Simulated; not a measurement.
# Ta8Al2C6, a composed functional: a self-consistent calculation at fixed positions

Program: an electronic-structure code (development build), plane waves with its own PAW datasets. The cell matches entry 4307746 of the Crystallography Open Database, at 1.007 times its volume per atom.

## Input

Lengths are in Å, energies in eV and positions fractional. Keys for the starting density, mixing and convergence are left out.

```yaml
crystal:
  lattice:
    - [1.559546, 2.701211, 0.0]
    - [-1.559546, 2.701211, 0.0]
    - [0.0, 0.0, 24.163611]
  atoms:
    - { symbol: Ta, position: [0.3333, 0.3334, 0.0548] }
    - { symbol: Ta, position: [0.6666, 0.6667, 0.5548] }
    - { symbol: Ta, position: [0.3333, 0.3334, 0.4452] }
    - { symbol: Ta, position: [0.6667, 0.6667, 0.9452] }
    - { symbol: Ta, position: [0.0, 0.0, 0.15801] }
    - { symbol: Ta, position: [0.0, 0.0, 0.65801] }
    - { symbol: Ta, position: [0.0, 0.0, 0.34199] }
    - { symbol: Ta, position: [0.0, 0.0, 0.84199] }
    - { symbol: Al, position: [0.3333, 0.3334, 0.25] }
    - { symbol: Al, position: [0.6666, 0.6667, 0.75] }
    - { symbol: C, position: [0.6667, 0.6666, 0.1079] }
    - { symbol: C, position: [0.3334, 0.3333, 0.6079] }
    - { symbol: C, position: [0.6667, 0.6666, 0.3921] }
    - { symbol: C, position: [0.3333, 0.3333, 0.8921] }
    - { symbol: C, position: [0.0, 0.0, 0.0] }
    - { symbol: C, position: [0.0, 0.0, 0.5] }
kpoints:
  mp_grid: { grid: [7, 7, 1], shift: [0.0, 0.0, 0.5] }
magnetization:
  spin_polarized: false
scf:
  occupations: { method: fermi_dirac }
  lower_state_search: "off"
hamiltonian:
  pseudopotentials: { kind: paw }
  xc: { exchange: { rpw86: 0.85, slater: 0.15 }, correlation: pbe }
basis:
  ecutwfc: 420
```

## Result

- Free energy: -82150.8076 eV per cell, -5134.4255 eV per atom (its zero depends on the PAW datasets)
- Energy extrapolated to zero smearing: -82150.7104 eV per cell
- Valence electrons: 134
- k-points at the start of the run: 25
- Spin: not polarised

Electrons near each atom are the smooth valence density's integral over a sphere (radii in Å: Ta 1.40, Al 1.40, C 1.06). The spheres may overlap, only waves up to 11 Å⁻¹ are summed, and the values aren't ionic charges.

| Atom | Electrons |
|---|---|
| Ta 1 | 11.63 |
| Ta 2 | 11.63 |
| Ta 3 | 11.63 |
| Ta 4 | 11.63 |
| Ta 5 | 11.49 |
| Ta 6 | 11.49 |
| Ta 7 | 11.49 |
| Ta 8 | 11.49 |
| Al 9 | 2.20 |
| Al 10 | 2.20 |
| C 11 | 4.17 |
| C 12 | 4.17 |
| C 13 | 4.17 |
| C 14 | 4.17 |
| C 15 | 4.09 |
| C 16 | 4.09 |

Long-wave Fourier components of the smooth valence density, as its integral over the cell times exp(-iG·r), in electrons:

| h k l | d, Å | Re | Im |
|---|---|---|---|
| 0 0 2 | 12.082 | 23.8 | 0.00 |
| 0 0 4 | 6.041 | -22.5 | 0.00 |
| 0 0 6 | 4.027 | 12.8 | 0.00 |
| 0 0 8 | 3.021 | -14.5 | 0.00 |
| 0 1 0 | 2.701 | 11.1 | 0.00 |
| 1 0 0 | 2.701 | 11.1 | 0.00 |
| 1 1 0 | 2.701 | 11.1 | 0.00 |
| 0 1 1 | 2.684 | -2.56 | 0.00 |
| 0 1 -1 | 2.684 | 2.56 | 0.00 |
| 1 0 1 | 2.684 | -2.55 | 0.00 |
| 1 0 -1 | 2.684 | 2.56 | 0.00 |
| 1 1 1 | 2.684 | 2.55 | 0.00 |
| 1 1 -1 | 2.684 | -2.56 | 0.00 |
| 0 1 2 | 2.636 | -13.9 | 0.00 |

This state isn't known to be the ground state.
